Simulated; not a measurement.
# Sr4Bi4Zn2, a composed functional: a self-consistent calculation at fixed positions

Program: an electronic-structure code (development build), plane waves with its own PAW datasets. The cell is a known structure type with other elements put in, at an estimated volume. It was generated, and needn't be a real material.

## Input

Lengths are in Å, energies in eV and positions fractional. Keys for the starting density, mixing and convergence are left out.

```yaml
crystal:
  lattice:
    - [0.0, 0.0, 6.831145]
    - [6.901972, -3.507599, 3.415572]
    - [6.901972, 3.507599, -3.415572]
  atoms:
    - { symbol: Sr, position: [0.29327, 0.07086, 0.6574] }
    - { symbol: Sr, position: [0.70673, 0.92914, 0.3426] }
    - { symbol: Sr, position: [0.20673, 0.6574, 0.07086] }
    - { symbol: Sr, position: [0.79327, 0.3426, 0.92914] }
    - { symbol: Bi, position: [0.28871, 0.82502, 0.40244] }
    - { symbol: Bi, position: [0.71129, 0.17498, 0.59756] }
    - { symbol: Bi, position: [0.21129, 0.40244, 0.82502] }
    - { symbol: Bi, position: [0.78871, 0.59756, 0.17498] }
    - { symbol: Zn, position: [0.25, 0.5, 0.5] }
    - { symbol: Zn, position: [0.75, 0.5, 0.5] }
kpoints:
  mp_grid: { grid: [4, 3, 3], shift: [0.0, 0.0, 0.0] }
magnetization:
  spin_polarized: false
scf:
  occupations: { method: methfessel_paxton, width: 0.0503 }
  lower_state_search: "off"
hamiltonian:
  pseudopotentials: { kind: paw }
  xc:
    exchange: { pbe: { weight: 1.0, kappa: 0.914, mu: 0.2574 } }
    correlation: lda
basis:
  ecutwfc: 420
```

## Result

- Free energy: -71450.3793 eV per cell, -7145.0379 eV per atom (its zero depends on the PAW datasets)
- Energy extrapolated to zero smearing: -71450.3793 eV per cell
- Valence electrons: 124
- k-points at the start of the run: 14
- Spin: not polarised

Electrons near each atom are the smooth valence density's integral over a sphere (radii in Å: Sr 1.40, Bi 1.40, Zn 1.40). The spheres may overlap, only waves up to 11 Å⁻¹ are summed, and the values aren't ionic charges.

| Atom | Electrons |
|---|---|
| Sr 1 | 8.03 |
| Sr 2 | 8.03 |
| Sr 3 | 8.03 |
| Sr 4 | 8.03 |
| Bi 5 | 13.10 |
| Bi 6 | 13.10 |
| Bi 7 | 13.10 |
| Bi 8 | 13.10 |
| Zn 9 | 11.33 |
| Zn 10 | 11.33 |

Long-wave Fourier components of the smooth valence density, as its integral over the cell times exp(-iG·r), in electrons:

| h k l | d, Å | Re | Im |
|---|---|---|---|
| 0 1 1 | 6.902 | 25.1 | 0.00 |
| 0 0 1 | 6.254 | -25.5 | 0.00 |
| 0 1 0 | 6.254 | -25.5 | 0.00 |
| 1 0 -2 | 3.992 | -16.5 | 0.00 |
| 1 1 1 | 3.992 | -16.5 | 0.00 |
| 1 2 0 | 3.992 | 16.5 | 0.00 |
| 1 -1 -1 | 3.992 | 16.5 | 0.00 |
| 0 1 2 | 3.848 | -18.8 | 0.00 |
| 0 2 1 | 3.848 | -18.8 | 0.00 |
| 0 1 -1 | 3.508 | -33.3 | 0.00 |
| 0 2 2 | 3.451 | -37.7 | 0.00 |
| 2 1 -1 | 3.416 | 39.7 | 0.00 |
| 0 0 2 | 3.127 | 15.3 | 0.00 |
| 0 2 0 | 3.127 | 15.3 | 0.00 |

This state isn't known to be the ground state.
